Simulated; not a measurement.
# LuBi2O4Cl, r2SCAN: a self-consistent calculation at fixed positions

Program: an electronic-structure code (development build), plane waves with its own PAW datasets. The cell is a known structure type with other elements put in, then strained and with its atoms displaced. It was generated, and needn't be a real material.

## Input

Lengths are in Å, energies in eV and positions fractional. Keys for the starting density, mixing and convergence are left out.

```yaml
crystal:
  lattice:
    - [3.780141, -0.02426, 0.004957]
    - [-0.02426, 3.707936, 0.018762]
    - [0.01177, 0.044551, 9.253244]
  atoms:
    - { symbol: Lu, position: [0.957399, 0.946145, 0.994683] }
    - { symbol: Bi, position: [0.522111, 0.529305, 0.722922] }
    - { symbol: Bi, position: [0.58172, 0.493874, 0.314922] }
    - { symbol: O, position: [0.547549, 0.084003, 0.873698] }
    - { symbol: O, position: [0.989838, 0.562645, 0.851155] }
    - { symbol: O, position: [0.476063, 0.017278, 0.151721] }
    - { symbol: O, position: [0.948606, 0.412502, 0.146227] }
    - { symbol: Cl, position: [0.949289, 0.978226, 0.504463] }
kpoints:
  mp_grid: { grid: [5, 5, 2], shift: [0.5, 0.5, 0.5] }
magnetization:
  spin_polarized: false
scf:
  occupations: { method: fermi_dirac, width: 0.1056 }
  lower_state_search: "off"
hamiltonian:
  pseudopotentials: { kind: paw }
  xc: r2scan
basis:
  ecutwfc: 500
```

## Result

- Free energy: -42926.9579 eV per cell, -5365.8697 eV per atom (its zero depends on the PAW datasets)
- Energy extrapolated to zero smearing: -42926.9542 eV per cell
- Valence electrons: 86
- k-points at the start of the run: 25
- Spin: not polarised

Electrons near each atom are the smooth valence density's integral over a sphere (radii in Å: Lu 1.40, Bi 1.40, O 0.95, Cl 1.28). The spheres may overlap, only waves up to 11 Å⁻¹ are summed, and the values aren't ionic charges.

| Atom | Electrons |
|---|---|
| Lu 1 | 23.37 |
| Bi 2 | 12.73 |
| Bi 3 | 12.67 |
| O 4 | 5.78 |
| O 5 | 5.82 |
| O 6 | 5.61 |
| O 7 | 5.68 |
| Cl 8 | 6.25 |

Long-wave Fourier components of the smooth valence density, as its integral over the cell times exp(-iG·r), in electrons:

| h k l | d, Å | Re | Im |
|---|---|---|---|
| 0 0 1 | 9.253 | 24.1 | 1.24 |
| 0 0 2 | 4.626 | 3.31 | 5.51 |
| 1 0 0 | 3.780 | 5.12 | 15.2 |
| 0 1 0 | 3.708 | 4.24 | 4.57 |
| 1 0 1 | 3.502 | 20.3 | 3.39 |
| 1 0 -1 | 3.496 | 16.4 | 3.34 |
| 0 1 1 | 3.453 | 14.7 | 1.90 |
| 0 1 -1 | 3.430 | 23.4 | 3.95 |
| 0 0 3 | 3.084 | 8.70 | -0.57 |
| 1 0 2 | 2.931 | 26.8 | 0.48 |
| 1 0 -2 | 2.923 | 33.7 | 3.14 |
| 0 1 2 | 2.907 | 30.4 | 2.54 |
| 0 1 -2 | 2.879 | 33.5 | 7.84 |
| 1 -1 0 | 2.664 | 15.7 | -6.78 |

This state isn't known to be the ground state.
